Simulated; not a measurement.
# Sb3Zr2Cu, PBE: a self-consistent calculation at fixed positions

Program: an electronic-structure code (development build), plane waves with its own PAW datasets. The cell is a crystal's, with a point defect. It was generated, and needn't be a real material.

## Input

Lengths are in Å, energies in eV and positions fractional. Keys for the starting density, mixing and convergence are left out.

```yaml
crystal:
  lattice:
    - [3.995876, -0.080926, 0.018103]
    - [-0.080926, 4.166204, -0.204745]
    - [0.039956, -0.451905, 8.873484]
  atoms:
    - { symbol: Sb, position: [0.98208, 0.014109, 0.01776] }
    - { symbol: Zr, position: [0.954063, 0.485937, 0.723776] }
    - { symbol: Zr, position: [0.517637, 0.96974, 0.285223] }
    - { symbol: Cu, position: [0.505843, 0.510837, 0.993599] }
    - { symbol: Sb, position: [0.000973, 0.498718, 0.373308] }
    - { symbol: Sb, position: [0.536578, 0.981828, 0.613467] }
kpoints:
  mp_grid: { grid: [5, 4, 2], shift: [0.0, 0.5, 0.0] }
magnetization:
  spin_polarized: false
scf:
  occupations: { method: fermi_dirac }
  lower_state_search: "off"
hamiltonian:
  pseudopotentials: { kind: paw }
  xc: pbe
basis:
  ecutwfc: 420
```

## Result

- Free energy: -34448.1146 eV per cell, -5741.3524 eV per atom (its zero depends on the PAW datasets)
- Energy extrapolated to zero smearing: -34448.0612 eV per cell
- Valence electrons: 88
- k-points at the start of the run: 20
- Spin: not polarised

Electrons near each atom are the smooth valence density's integral over a sphere (radii in Å: Sb 1.40, Zr 1.40, Cu 1.40). The spheres may overlap, only waves up to 11 Å⁻¹ are summed, and the values aren't ionic charges.

| Atom | Electrons |
|---|---|
| Sb 1 | 13.05 |
| Zr 2 | 9.87 |
| Zr 3 | 9.95 |
| Cu 4 | 18.28 |
| Sb 5 | 13.20 |
| Sb 6 | 13.23 |

Long-wave Fourier components of the smooth valence density, as its integral over the cell times exp(-iG·r), in electrons:

| h k l | d, Å | Re | Im |
|---|---|---|---|
| 0 0 1 | 8.841 | 7.70 | -1.54 |
| 0 0 2 | 4.420 | 13.8 | -0.19 |
| 0 1 0 | 4.148 | -5.41 | 2.13 |
| 1 0 0 | 3.994 | -5.43 | 7.33 |
| 0 1 -1 | 3.908 | -7.44 | 1.01 |
| 1 0 1 | 3.648 | -7.47 | -2.52 |
| 1 0 -1 | 3.631 | -2.06 | 1.51 |
| 0 1 1 | 3.619 | -5.47 | -2.40 |
| 0 1 -2 | 3.187 | -4.10 | 16.9 |
| 1 0 2 | 2.972 | -4.86 | 9.51 |
| 1 0 -2 | 2.954 | -9.91 | -10.3 |
| 0 0 3 | 2.947 | 40.0 | -0.27 |
| 1 -1 0 | 2.935 | -5.05 | 5.80 |
| 0 1 2 | 2.885 | -4.06 | -16.0 |

This state isn't known to be the ground state.
